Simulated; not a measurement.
# Tb2Si4Ag4, a composed functional: a self-consistent calculation at fixed positions

Program: an electronic-structure code (development build), plane waves with its own PAW datasets. The cell is strained, with displaced atoms. It was generated, and needn't be a real material.

## Input

Lengths are in Å, energies in eV and positions fractional. Keys for the starting density, mixing and convergence are left out.

```yaml
crystal:
  lattice:
    - [-2.039572, 2.050244, 5.316291]
    - [4.09153, -0.00345, 0.0061]
    - [-0.0069, 8.208857, -0.005693]
  atoms:
    - { symbol: Tb, position: [0.001458, 0.032836, 0.024772] }
    - { symbol: Tb, position: [0.977504, 0.968063, 0.50246] }
    - { symbol: Si, position: [0.793912, 0.410686, 0.288726] }
    - { symbol: Si, position: [0.782588, 0.403576, 0.795976] }
    - { symbol: Si, position: [0.192724, 0.630395, 0.201443] }
    - { symbol: Si, position: [0.234405, 0.658707, 0.684839] }
    - { symbol: Ag, position: [0.485601, 0.238246, 0.623752] }
    - { symbol: Ag, position: [0.482433, 0.213541, 0.122912] }
    - { symbol: Ag, position: [0.487673, 0.749154, 0.870478] }
    - { symbol: Ag, position: [0.502272, 0.762175, 0.383286] }
kpoints:
  mp_grid: { grid: [4, 5, 3], shift: [0.5, 0.0, 0.0] }
magnetization:
  spin_polarized: false
scf:
  occupations: { method: fermi_dirac }
  lower_state_search: "off"
hamiltonian:
  pseudopotentials: { kind: paw }
  xc: { exchange: { b88: 0.46, rpbe: 0.54 }, correlation: pbe }
basis:
  ecutwfc: 420
```

## Result

- Free energy: -52887.6786 eV per cell, -5288.7679 eV per atom (its zero depends on the PAW datasets)
- Energy extrapolated to zero smearing: -52886.8507 eV per cell
- Valence electrons: 130
- k-points at the start of the run: 30
- Spin: not polarised

Electrons near each atom are the smooth valence density's integral over a sphere (radii in Å: Tb 1.40, Si 1.40, Ag 1.40). The spheres may overlap, only waves up to 11 Å⁻¹ are summed, and the values aren't ionic charges.

| Atom | Electrons |
|---|---|
| Tb 1 | 16.91 |
| Tb 2 | 16.89 |
| Si 3 | 3.73 |
| Si 4 | 3.46 |
| Si 5 | 3.76 |
| Si 6 | 3.73 |
| Ag 7 | 18.41 |
| Ag 8 | 18.32 |
| Ag 9 | 18.34 |
| Ag 10 | 18.36 |

Long-wave Fourier components of the smooth valence density, as its integral over the cell times exp(-iG·r), in electrons:

| h k l | d, Å | Re | Im |
|---|---|---|---|
| 0 0 1 | 7.662 | -1.31 | -1.51 |
| 1 0 1 | 5.364 | 1.90 | -7.35 |
| 1 0 0 | 5.321 | -31.6 | -2.23 |
| 0 0 2 | 3.831 | 21.9 | -5.31 |
| 1 0 2 | 3.828 | 17.6 | -3.33 |
| 0 1 0 | 3.823 | 26.8 | 1.21 |
| 1 -1 0 | 3.815 | 17.4 | 0.91 |
| 1 0 -1 | 3.781 | 0.15 | 0.52 |
| 1 -1 1 | 3.609 | -2.09 | 1.98 |
| 0 1 1 | 3.608 | -0.61 | -9.94 |
| 0 1 -1 | 3.260 | 1.50 | -2.20 |
| 1 -1 -1 | 3.249 | -1.30 | 2.69 |
| 1 -1 2 | 2.900 | -22.8 | -1.62 |
| 0 1 2 | 2.895 | -23.7 | -6.74 |

This state isn't known to be the ground state.
